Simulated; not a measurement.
# Hg4O8, a composed functional: a self-consistent calculation at fixed positions

Program: an electronic-structure code (development build), plane waves with its own PAW datasets. The cell is a slab in vacuum. It was generated, and needn't be a real material.

## Input

Lengths are in Å, energies in eV and positions fractional. Keys for the starting density, mixing and convergence are left out.

```yaml
crystal:
  lattice:
    - [6.041013, 0.0, 0.0]
    - [-0.101554, 4.874506, 0.0]
    - [0.0, 0.0, 15.077258]
  atoms:
    - { symbol: Hg, position: [0.001663, 0.999207, 0.017968] }
    - { symbol: Hg, position: [0.000625, 0.5029, 0.218669] }
    - { symbol: Hg, position: [0.509492, 0.998808, 0.219517] }
    - { symbol: Hg, position: [0.50429, 0.499226, 0.012605] }
    - { symbol: O, position: [0.066841, 0.402993, 0.044631] }
    - { symbol: O, position: [0.929074, 0.903801, 0.186456] }
    - { symbol: O, position: [0.440509, 0.59586, 0.246597] }
    - { symbol: O, position: [0.558157, 0.105359, 0.390685] }
    - { symbol: O, position: [0.939802, 0.597897, 0.386835] }
    - { symbol: O, position: [0.060844, 0.094723, 0.24762] }
    - { symbol: O, position: [0.572042, 0.405769, 0.190495] }
    - { symbol: O, position: [0.433548, 0.899421, 0.044593] }
kpoints:
  mp_grid: { grid: [3, 4, 1], shift: [0.5, 0.5, 0.0] }
magnetization:
  spin_polarized: false
scf:
  occupations: { method: fermi_dirac }
  lower_state_search: "off"
hamiltonian:
  pseudopotentials: { kind: paw }
  xc: { exchange: r2scan, correlation: pbesol }
basis:
  ecutwfc: 500
```

## Result

- Free energy: -59894.6398 eV per cell, -4991.2200 eV per atom (its zero depends on the PAW datasets)
- Energy extrapolated to zero smearing: -59894.3456 eV per cell
- Valence electrons: 128
- k-points at the start of the run: 6
- Spin: not polarised

Electrons near each atom are the smooth valence density's integral over a sphere (radii in Å: Hg 1.40, O 0.95). The spheres may overlap, only waves up to 11 Å⁻¹ are summed, and the values aren't ionic charges.

| Atom | Electrons |
|---|---|
| Hg 1 | 18.40 |
| Hg 2 | 18.49 |
| Hg 3 | 18.52 |
| Hg 4 | 18.37 |
| O 5 | 5.46 |
| O 6 | 5.59 |
| O 7 | 5.58 |
| O 8 | 5.13 |
| O 9 | 5.14 |
| O 10 | 5.54 |
| O 11 | 5.61 |
| O 12 | 5.45 |

Long-wave Fourier components of the smooth valence density, as its integral over the cell times exp(-iG·r), in electrons:

| h k l | d, Å | Re | Im |
|---|---|---|---|
| 0 0 1 | 15.077 | 53.2 | -75.9 |
| 0 0 2 | 7.539 | -5.45 | -24.1 |
| 1 0 0 | 6.040 | 0.02 | 1.40 |
| 1 0 1 | 5.607 | 2.88 | -5.96 |
| 1 0 -1 | 5.607 | -2.42 | -4.73 |
| 0 0 3 | 5.026 | 15.9 | 15.4 |
| 0 1 0 | 4.875 | -0.24 | 0.40 |
| 1 0 2 | 4.713 | -2.97 | -4.38 |
| 1 0 -2 | 4.713 | 2.49 | -1.73 |
| 0 1 1 | 4.638 | 0.32 | 0.18 |
| 0 1 -1 | 4.638 | -0.50 | 0.79 |
| 0 1 2 | 4.093 | 0.54 | -1.48 |
| 0 1 -2 | 4.093 | -0.54 | 0.65 |
| 1 0 3 | 3.863 | 0.89 | -6.49 |

This state isn't known to be the ground state.
